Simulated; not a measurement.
# F6Nb2As2, r2SCAN: a self-consistent calculation at fixed positions

Program: an electronic-structure code (development build), plane waves with its own PAW datasets. The cell is a known structure type with other elements put in, at an estimated volume. It was generated, and needn't be a real material.

## Input

Lengths are in Å, energies in eV and positions fractional. Keys for the starting density, mixing and convergence are left out.

```yaml
crystal:
  lattice:
    - [3.061849, 0.0, 0.0]
    - [1.530924, -5.08846, 0.0]
    - [0.0, 0.0, -7.488964]
  atoms:
    - { symbol: F, position: [0.9251, 0.1498, 0.75] }
    - { symbol: F, position: [0.0749, 0.8502, 0.25] }
    - { symbol: F, position: [0.6245, 0.751, 0.9431] }
    - { symbol: F, position: [0.3755, 0.249, 0.4431] }
    - { symbol: F, position: [0.3755, 0.249, 0.0569] }
    - { symbol: F, position: [0.6245, 0.751, 0.5569] }
    - { symbol: Nb, position: [0.2558, 0.4884, 0.75] }
    - { symbol: Nb, position: [0.7442, 0.5116, 0.25] }
    - { symbol: As, position: [0.0, 0.0, 0.0] }
    - { symbol: As, position: [0.0, 0.0, 0.5] }
kpoints:
  mp_grid: { grid: [6, 4, 3], shift: [0.5, 0.5, 0.0] }
magnetization:
  spin_polarized: false
scf:
  occupations: { method: fermi_dirac }
  lower_state_search: "off"
hamiltonian:
  pseudopotentials: { kind: paw }
  xc: r2scan
basis:
  ecutwfc: 500
```

## Result

- Free energy: -23699.6444 eV per cell, -2369.9644 eV per atom (its zero depends on the PAW datasets)
- Energy extrapolated to zero smearing: -23699.5114 eV per cell
- Valence electrons: 98
- k-points at the start of the run: 24
- Spin: not polarised

Electrons near each atom are the smooth valence density's integral over a sphere (radii in Å: F 0.96, Nb 1.40, As 1.40). The spheres may overlap, only waves up to 11 Å⁻¹ are summed, and the values aren't ionic charges.

| Atom | Electrons |
|---|---|
| F 1 | 6.81 |
| F 2 | 6.81 |
| F 3 | 6.78 |
| F 4 | 6.78 |
| F 5 | 6.78 |
| F 6 | 6.78 |
| Nb 7 | 11.21 |
| Nb 8 | 11.21 |
| As 9 | 14.51 |
| As 10 | 14.51 |

Long-wave Fourier components of the smooth valence density, as its integral over the cell times exp(-iG·r), in electrons:

| h k l | d, Å | Re | Im |
|---|---|---|---|
| 0 1 0 | 5.088 | 12.7 | 0.00 |
| 0 1 1 | 4.209 | 2.51 | 0.00 |
| 0 1 -1 | 4.209 | -2.51 | 0.00 |
| 0 0 2 | 3.744 | 11.8 | 0.00 |
| 0 1 2 | 3.016 | 27.4 | 0.00 |
| 0 1 -2 | 3.016 | 27.4 | 0.00 |
| 1 0 0 | 2.932 | 13.7 | 0.00 |
| 1 1 0 | 2.932 | 13.7 | 0.00 |
| 1 0 1 | 2.730 | 2.42 | 0.00 |
| 1 0 -1 | 2.730 | -2.42 | 0.00 |
| 1 1 1 | 2.730 | -2.42 | 0.00 |
| 1 1 -1 | 2.730 | 2.42 | 0.00 |
| 0 2 0 | 2.544 | 6.38 | 0.00 |
| 0 2 1 | 2.409 | 7.13 | 0.00 |

This state isn't known to be the ground state.
